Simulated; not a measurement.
# Li2O3Pr, r2SCAN: a self-consistent calculation at fixed positions

Program: an electronic-structure code (development build), plane waves with its own PAW datasets. The cell matches entry 1530982 of the Crystallography Open Database, at 1.016 times its volume per atom.

## Input

Lengths are in Å, energies in eV and positions fractional. Keys for the starting density, mixing and convergence are left out.

```yaml
crystal:
  lattice:
    - [4.81201134, 2.23820325, 0.0]
    - [4.81201134, -2.23820325, 0.0]
    - [0.0, 0.0, -3.51276777]
  atoms:
    - { symbol: Li, position: [0.6595, 0.6595, 0.5] }
    - { symbol: Li, position: [0.3405, 0.3405, 0.5] }
    - { symbol: O, position: [0.5, 0.5, 0.0] }
    - { symbol: O, position: [0.8569, 0.8569, 0.5] }
    - { symbol: O, position: [0.1431, 0.1431, 0.5] }
    - { symbol: Pr, position: [0.0, 0.0, 0.0] }
kpoints:
  mp_grid: { grid: [5, 5, 5], shift: [0.5, 0.5, 0.5] }
magnetization:
  spin_polarized: false
scf:
  occupations: { method: fermi_dirac }
  lower_state_search: standard
hamiltonian:
  pseudopotentials: { kind: paw }
  xc: r2scan
basis:
  ecutwfc: 500
```

## Result

- Free energy: -9072.4872 eV per cell, -1512.0812 eV per atom (its zero depends on the PAW datasets)
- Energy extrapolated to zero smearing: -9072.4082 eV per cell
- Valence electrons: 37
- k-points at the start of the run: 27
- Spin: not polarised

Electrons near each atom are the smooth valence density's integral over a sphere (radii in Å: Li 1.40, O 0.95, Pr 1.40). The spheres may overlap, only waves up to 11 Å⁻¹ are summed, and the values aren't ionic charges.

| Atom | Electrons |
|---|---|
| Li 1 | 3.10 |
| Li 2 | 3.10 |
| O 3 | 5.68 |
| O 4 | 5.71 |
| O 5 | 5.71 |
| Pr 6 | 10.69 |

Long-wave Fourier components of the smooth valence density, as its integral over the cell times exp(-iG·r), in electrons:

| h k l | d, Å | Re | Im |
|---|---|---|---|
| 1 1 0 | 4.812 | 10.0 | 0.00 |
| 0 1 0 | 4.059 | 6.80 | 0.00 |
| 1 0 0 | 4.059 | 6.80 | 0.00 |
| 0 0 1 | 3.513 | -2.36 | 0.00 |
| 1 1 1 | 2.837 | 13.1 | 0.00 |
| 1 1 -1 | 2.837 | 13.1 | 0.00 |
| 0 1 1 | 2.656 | -2.92 | 0.00 |
| 0 1 -1 | 2.656 | -2.92 | 0.00 |
| 1 0 1 | 2.656 | -2.92 | 0.00 |
| 1 0 -1 | 2.656 | -2.92 | 0.00 |
| 1 2 0 | 2.607 | -3.66 | 0.00 |
| 2 1 0 | 2.607 | -3.66 | 0.00 |
| 2 2 0 | 2.406 | -1.38 | 0.00 |
| 1 -1 0 | 2.238 | 17.0 | 0.00 |

This state isn't known to be the ground state.
